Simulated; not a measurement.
# YNb6Sn6, PBE: a self-consistent calculation at fixed positions

Program: an electronic-structure code (development build), plane waves with its own PAW datasets. The cell is a slab in vacuum. It was generated, and needn't be a real material.

## Input

Lengths are in Å, energies in eV and positions fractional. Keys for the starting density, mixing and convergence are left out.

```yaml
crystal:
  lattice:
    - [5.815182, 0.0, 0.0]
    - [0.050795, -9.765327, 0.0]
    - [0.0, 0.0, 20.65077612]
  atoms:
    - { symbol: "Y", position: [0.404642, 0.516324, 0.58202614] }
    - { symbol: Nb, position: [0.669651, 0.26255, 0.45230196] }
    - { symbol: Nb, position: [0.893925, 0.281843, 0.58100188] }
    - { symbol: Nb, position: [0.150042, 0.240243, 0.4575942] }
    - { symbol: Nb, position: [0.157885, 0.752965, 0.46036237] }
    - { symbol: Nb, position: [0.929655, 0.77531, 0.58839319] }
    - { symbol: Nb, position: [0.656929, 0.75712, 0.45933877] }
    - { symbol: Sn, position: [0.408698, 0.189017, 0.58308366] }
    - { symbol: Sn, position: [0.383355, 0.851842, 0.58135571] }
    - { symbol: Sn, position: [0.947242, 0.010788, 0.49288071] }
    - { symbol: Sn, position: [0.419457, 0.005094, 0.41160681] }
    - { symbol: Sn, position: [0.904779, 0.501566, 0.50230991] }
    - { symbol: Sn, position: [0.429718, 0.514173, 0.41478468] }
kpoints:
  mp_grid: { grid: [3, 2, 1], shift: [0.5, 0.5, 0.0] }
magnetization:
  spin_polarized: false
scf:
  occupations: { method: fermi_dirac }
  lower_state_search: "off"
hamiltonian:
  pseudopotentials: { kind: paw }
  xc: pbe
efield:
  axis: 3
  dipole_correction: true
  amplitude: -0.024
basis:
  ecutwfc: 420
```

## Result

- Free energy: -67298.8438 eV per cell, -5176.8341 eV per atom (its zero depends on the PAW datasets)
- Energy extrapolated to zero smearing: -67298.5584 eV per cell
- Valence electrons: 173
- k-points at the start of the run: 3
- Spin: not polarised

Electrons near each atom are the smooth valence density's integral over a sphere (radii in Å: Y 1.40, Nb 1.40, Sn 1.40). The spheres may overlap, only waves up to 11 Å⁻¹ are summed, and the values aren't ionic charges.

| Atom | Electrons |
|---|---|
| Y 1 | 8.72 |
| Nb 2 | 11.20 |
| Nb 3 | 11.16 |
| Nb 4 | 11.28 |
| Nb 5 | 11.23 |
| Nb 6 | 11.09 |
| Nb 7 | 11.18 |
| Sn 8 | 12.21 |
| Sn 9 | 12.26 |
| Sn 10 | 12.36 |
| Sn 11 | 12.24 |
| Sn 12 | 12.39 |
| Sn 13 | 12.27 |

Long-wave Fourier components of the smooth valence density, as its integral over the cell times exp(-iG·r), in electrons:

| h k l | d, Å | Re | Im |
|---|---|---|---|
| 0 0 1 | 20.651 | -156 | 3.62 |
| 0 0 2 | 10.325 | 111 | -3.61 |
| 0 1 0 | 9.765 | 2.91 | -0.52 |
| 0 1 1 | 8.828 | -2.83 | 0.74 |
| 0 1 -1 | 8.828 | -1.96 | 0.37 |
| 0 1 2 | 7.095 | 1.55 | -0.84 |
| 0 1 -2 | 7.095 | 0.47 | -0.30 |
| 0 0 3 | 6.884 | -55.0 | -1.57 |
| 1 0 0 | 5.815 | -6.95 | -7.74 |
| 0 1 3 | 5.626 | 0.50 | 0.44 |
| 0 1 -3 | 5.626 | 0.90 | 0.24 |
| 1 0 1 | 5.597 | 1.89 | 11.9 |
| 1 0 -1 | 5.597 | 3.97 | -1.49 |
| 0 0 4 | 5.163 | 4.28 | 10.8 |

This state isn't known to be the ground state.
